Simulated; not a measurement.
# Ag4Cd4, PBE with spin-orbit coupling: a self-consistent calculation at fixed positions

Program: an electronic-structure code (development build), plane waves with its own PAW datasets. The cell is strained, with displaced atoms. It was generated, and needn't be a real material.

## Input

Lengths are in Å, energies in eV and positions fractional. Keys for the starting density, mixing and convergence are left out.

```yaml
crystal:
  lattice:
    - [3.173305, 0.058882, -3.321479]
    - [0.076263, 6.642279, -0.0415]
    - [3.365676, 0.017382, 3.51385]
  atoms:
    - { symbol: Ag, position: [0.000814, 0.007347, 0.002444] }
    - { symbol: Ag, position: [0.993825, 0.496956, 0.017291] }
    - { symbol: Ag, position: [0.490195, 0.003891, 0.507115] }
    - { symbol: Ag, position: [0.496378, 0.482163, 0.510021] }
    - { symbol: Cd, position: [0.000474, 0.258734, 0.50101] }
    - { symbol: Cd, position: [0.996463, 0.750519, 0.51772] }
    - { symbol: Cd, position: [0.485812, 0.247993, 0.993049] }
    - { symbol: Cd, position: [0.486072, 0.763995, 0.988308] }
kpoints:
  mp_grid: { grid: [4, 3, 4], shift: [0.0, 0.5, 0.0] }
magnetization:
  noncollinear: true
  spin_orbit: true
scf:
  occupations: { method: methfessel_paxton, width: 0.0204 }
hamiltonian:
  pseudopotentials: { kind: paw_fr }
  xc: pbe
basis:
  ecutwfc: 420
```

## Result

- Free energy: -63400.3187 eV per cell, -7925.0398 eV per atom (its zero depends on the PAW datasets)
- Energy extrapolated to zero smearing: -63400.3187 eV per cell
- Valence electrons: 156
- k-points at the start of the run: 26
- Spin: spinor wavefunctions, with every site's spin moment under 0.01 μB

Electrons near each atom are the smooth valence density's integral over a sphere (radii in Å: Ag 1.40, Cd 1.40). The spheres may overlap, only waves up to 11 Å⁻¹ are summed, and the values aren't ionic charges.

| Atom | Electrons |
|---|---|
| Ag 1 | 18.11 |
| Ag 2 | 18.08 |
| Ag 3 | 18.10 |
| Ag 4 | 18.10 |
| Cd 5 | 18.83 |
| Cd 6 | 18.77 |
| Cd 7 | 18.83 |
| Cd 8 | 18.78 |

Long-wave Fourier components of the smooth valence density, as its integral over the cell times exp(-iG·r), in electrons:

| h k l | d, Å | Re | Im |
|---|---|---|---|
| 0 1 0 | 6.641 | 0.97 | -3.53 |
| 0 0 1 | 4.861 | -0.01 | 3.70 |
| 1 0 0 | 4.588 | 0.15 | -3.41 |
| 0 1 1 | 3.938 | 0.33 | 2.26 |
| 0 1 -1 | 3.907 | 4.34 | -0.19 |
| 1 1 0 | 3.821 | -2.87 | -0.23 |
| 1 -1 0 | 3.730 | -1.91 | -2.43 |
| 1 0 -1 | 3.413 | -3.39 | 1.95 |
| 0 2 0 | 3.320 | -3.36 | 5.45 |
| 1 0 1 | 3.265 | -2.95 | -4.30 |
| 1 1 -1 | 3.052 | 1.05 | -3.94 |
| 1 -1 -1 | 3.019 | -2.01 | 0.91 |
| 1 1 1 | 2.958 | -1.31 | -1.27 |
| 1 -1 1 | 2.903 | 0.24 | 3.45 |

This state isn't known to be the ground state.
